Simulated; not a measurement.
# LuFe2O4, PBE with spin-orbit coupling: a self-consistent calculation at fixed positions

Program: an electronic-structure code (development build), plane waves with its own PAW datasets. The cell is strained, with displaced atoms. It was generated, and needn't be a real material.

## Input

Lengths are in Å, energies in eV and positions fractional. Keys for the starting density, mixing and convergence are left out.

```yaml
crystal:
  lattice:
    - [3.353503, -0.029765, 0.012395]
    - [-1.702529, 2.921265, -0.051135]
    - [0.047544, -2.06467, 8.072722]
  atoms:
    - { symbol: Lu, position: [0.982468, 0.996918, 0.999572] }
    - { symbol: Fe, position: [0.200747, 0.404761, 0.654179] }
    - { symbol: Fe, position: [0.759245, 0.552311, 0.360041] }
    - { symbol: O, position: [0.080734, 0.216227, 0.379759] }
    - { symbol: O, position: [0.872148, 0.749319, 0.626722] }
    - { symbol: O, position: [0.30275, 0.594823, 0.876869] }
    - { symbol: O, position: [0.723545, 0.425264, 0.127619] }
kpoints:
  mp_grid: { grid: [6, 6, 3], shift: [0.5, 0.5, 0.5] }
magnetization:
  noncollinear: true
  spin_orbit: true
scf:
  occupations: { method: fermi_dirac }
hamiltonian:
  pseudopotentials: { kind: paw_fr }
  xc: pbe
basis:
  ecutwfc: 420
```

## Result

- Free energy: -25982.2497 eV per cell, -3711.7500 eV per atom (its zero depends on the PAW datasets)
- Energy extrapolated to zero smearing: -25982.0996 eV per cell
- Valence electrons: 81
- k-points at the start of the run: 54
- Spin: spinor wavefunctions, with every site's spin moment under 0.01 μB

Electrons near each atom are the smooth valence density's integral over a sphere (radii in Å: Lu 1.40, Fe 1.40, O 0.95). The spheres may overlap, only waves up to 11 Å⁻¹ are summed, and the values aren't ionic charges.

| Atom | Electrons |
|---|---|
| Lu 1 | 23.33 |
| Fe 2 | 16.48 |
| Fe 3 | 16.30 |
| O 4 | 5.67 |
| O 5 | 5.68 |
| O 6 | 5.86 |
| O 7 | 5.81 |

Long-wave Fourier components of the smooth valence density, as its integral over the cell times exp(-iG·r), in electrons:

| h k l | d, Å | Re | Im |
|---|---|---|---|
| 0 0 1 | 8.040 | 5.13 | 0.91 |
| 0 0 2 | 4.020 | 12.9 | 0.71 |
| 1 -1 0 | 2.898 | 26.5 | 1.76 |
| 0 1 -1 | 2.895 | 24.0 | 1.82 |
| 1 0 0 | 2.859 | 25.2 | 3.52 |
| 1 -1 1 | 2.858 | -11.5 | 2.94 |
| 1 0 -1 | 2.809 | -11.5 | -1.23 |
| 0 1 0 | 2.804 | -9.44 | -1.76 |
| 0 0 3 | 2.680 | 35.4 | -2.60 |
| 0 1 -2 | 2.650 | 26.2 | 2.05 |
| 1 -1 -1 | 2.610 | 24.2 | 1.32 |
| 1 0 1 | 2.591 | 25.9 | 1.49 |
| 1 -1 2 | 2.527 | 19.4 | 0.14 |
| 1 0 -2 | 2.485 | 20.8 | 5.01 |

This state isn't known to be the ground state.
